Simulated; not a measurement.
# UYO4, PBEsol with spin-orbit coupling: a self-consistent calculation at fixed positions

Program: an electronic-structure code (development build), plane waves with its own PAW datasets. The cell matches entry 1528340 of the Crystallography Open Database, at 1.027 times its volume per atom.

## Input

Lengths are in Å, energies in eV and positions fractional. Keys for the starting density, mixing and convergence are left out.

```yaml
crystal:
  lattice:
    - [2.649398, 2.841091, 0.0]
    - [2.649398, -2.841091, 0.0]
    - [0.0, 0.0, -5.568175]
  atoms:
    - { symbol: U, position: [0.0, 0.0, 0.0], spin: 2, spin_axis: [0.0, 0.0, -1.0] }
    - { symbol: "Y", position: [0.5, 0.5, 0.5] }
    - { symbol: O, position: [0.5, 0.0, 0.75] }
    - { symbol: O, position: [0.0, 0.5, 0.25] }
    - { symbol: O, position: [0.5, 0.0, 0.25] }
    - { symbol: O, position: [0.0, 0.5, 0.75] }
kpoints:
  mp_grid: { grid: [5, 5, 3], shift: [0.5, 0.5, 0.5] }
magnetization:
  noncollinear: true
  spin_orbit: true
scf:
  occupations: { method: fermi_dirac }
hamiltonian:
  pseudopotentials: { kind: paw_fr }
  xc: pbesol
basis:
  ecutwfc: 420
```

## Result

- Free energy: -20038.2895 eV per cell, -3339.7149 eV per atom (its zero depends on the PAW datasets)
- Energy extrapolated to zero smearing: -20038.2174 eV per cell
- Valence electrons: 49
- k-points at the start of the run: 18
- Spin: spinor wavefunctions
- Total spin moment of the cell: about (0.0, 0.0, -0.6) μB

Electrons near each atom are the smooth valence density's integral over a sphere (radii in Å: U 1.40, Y 1.40, O 0.95). The spheres may overlap, only waves up to 11 Å⁻¹ are summed, and the values aren't ionic charges. The spin moments are the program's own, under a smooth weight round each atom that overlaps its neighbours', so an atom can show some of a neighbour's spin and they needn't add up to the total.

| Atom | Electrons | Spin moment (x, y, z), μB |
|---|---|---|
| U 1 | 10.73 | 0.00, 0.00, -0.52 |
| Y 2 | 8.88 | 0.00, 0.00, 0.00 |
| O 3 | 5.64 | 0.00, 0.00, 0.01 |
| O 4 | 5.64 | 0.00, 0.00, 0.01 |
| O 5 | 5.64 | 0.00, 0.00, 0.01 |
| O 6 | 5.64 | 0.00, 0.00, 0.01 |

Long-wave Fourier components of the smooth valence density, as the integral over the cell of the density times exp(-iG·r), in electrons:

| h k l | d, Å | Re | Im |
|---|---|---|---|
| 0 0 1 | 5.568 | 1.76 | 0.00 |
| 0 1 0 | 3.875 | 0.85 | 0.00 |
| 1 0 0 | 3.875 | 0.85 | 0.00 |
| 0 1 1 | 3.181 | 11.5 | 0.00 |
| 0 1 -1 | 3.181 | 11.5 | 0.00 |
| 1 0 1 | 3.181 | 11.5 | 0.00 |
| 1 0 -1 | 3.181 | 11.5 | 0.00 |
| 1 -1 0 | 2.841 | -7.62 | 0.00 |
| 0 0 2 | 2.784 | -7.65 | 0.00 |
| 1 1 0 | 2.649 | -7.65 | 0.00 |
| 1 -1 1 | 2.531 | -0.34 | 0.00 |
| 1 -1 -1 | 2.531 | -0.34 | 0.00 |
| 1 1 1 | 2.392 | -0.49 | 0.00 |
| 1 1 -1 | 2.392 | -0.49 | 0.00 |

This state isn't known to be the ground state. An open f shell has many self-consistent states, and a run often ends in a higher one.
